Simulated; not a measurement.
# Os4Si4Sm2Ru2LaGe2, PBE: a self-consistent calculation at fixed positions

Program: an electronic-structure code (development build), plane waves with its own PAW datasets. The cell is a stack of two films. It was generated, and needn't be a real material.

## Input

Lengths are in Å, energies in eV and positions fractional. Keys for the starting density, mixing and convergence are left out.

```yaml
crystal:
  lattice:
    - [4.176135, 0.004767, 0.045277]
    - [2.094172, 5.366697, 0.088614]
    - [0.132798, 0.151112, 13.176958]
  atoms:
    - { symbol: Os, position: [0.2889, 0.452326, 0.074371] }
    - { symbol: Os, position: [0.1092, 0.765898, 0.383567] }
    - { symbol: Os, position: [0.655217, 0.61675, 0.229889] }
    - { symbol: Os, position: [0.584978, 0.905098, 0.490738] }
    - { symbol: Si, position: [0.193615, 0.492254, 0.264299] }
    - { symbol: Si, position: [0.029126, 0.745554, 0.571365] }
    - { symbol: Si, position: [0.759245, 0.665934, 0.021769] }
    - { symbol: Si, position: [0.522064, 0.968685, 0.327729] }
    - { symbol: Sm, position: [0.997789, 0.019917, 0.136244] }
    - { symbol: Sm, position: [0.805026, 0.374705, 0.471171] }
    - { symbol: Ru, position: [0.21489, 0.982467, 0.869133] }
    - { symbol: Ru, position: [0.706754, 0.07803, 0.723357] }
    - { symbol: La, position: [0.910252, 0.524745, 0.811632] }
    - { symbol: Ge, position: [0.633506, 0.194108, 0.938242] }
    - { symbol: Ge, position: [0.260445, 0.91523, 0.687884] }
kpoints:
  mp_grid: { grid: [5, 4, 2], shift: [0.0, 0.0, 0.5] }
magnetization:
  spin_polarized: false
scf:
  occupations: { method: fermi_dirac }
  lower_state_search: "off"
hamiltonian:
  pseudopotentials: { kind: paw }
  xc: pbe
basis:
  ecutwfc: 420
```

## Result

- Free energy: -91157.8212 eV per cell, -6077.1881 eV per atom (its zero depends on the PAW datasets)
- Energy extrapolated to zero smearing: -91156.9408 eV per cell
- Valence electrons: 183
- k-points at the start of the run: 20
- Spin: not polarised

Electrons near each atom are the smooth valence density's integral over a sphere (radii in Å: Os 1.40, Si 1.40, Sm 1.40, Ru 1.40, La 1.40, Ge 1.40). The spheres may overlap, only waves up to 11 Å⁻¹ are summed, and the values aren't ionic charges.

| Atom | Electrons |
|---|---|
| Os 1 | 14.95 |
| Os 2 | 15.29 |
| Os 3 | 15.20 |
| Os 4 | 15.45 |
| Si 5 | 4.51 |
| Si 6 | 4.25 |
| Si 7 | 3.57 |
| Si 8 | 4.19 |
| Sm 9 | 13.67 |
| Sm 10 | 13.69 |
| Ru 11 | 15.18 |
| Ru 12 | 15.26 |
| La 13 | 8.26 |
| Ge 14 | 13.17 |
| Ge 15 | 13.67 |

Long-wave Fourier components of the smooth valence density, as its integral over the cell times exp(-iG·r), in electrons:

| h k l | d, Å | Re | Im |
|---|---|---|---|
| 0 0 1 | 13.172 | 1.33 | 0.18 |
| 0 0 2 | 6.586 | 0.58 | 7.54 |
| 0 1 0 | 5.363 | 24.5 | 11.5 |
| 0 1 1 | 5.009 | 10.1 | 9.82 |
| 0 1 -1 | 4.927 | -20.5 | -54.0 |
| 0 0 3 | 4.391 | -17.2 | -20.9 |
| 0 1 2 | 4.208 | -10.9 | -11.7 |
| 0 1 -2 | 4.111 | -5.86 | -14.7 |
| 1 1 0 | 3.894 | 16.8 | -2.78 |
| 1 0 0 | 3.889 | 1.37 | 7.42 |
| 1 1 1 | 3.763 | 10.7 | 9.86 |
| 1 0 1 | 3.740 | 2.52 | -18.1 |
| 1 0 -1 | 3.719 | -1.98 | -8.29 |
| 1 1 -1 | 3.706 | 7.39 | 13.5 |

This state isn't known to be the ground state.
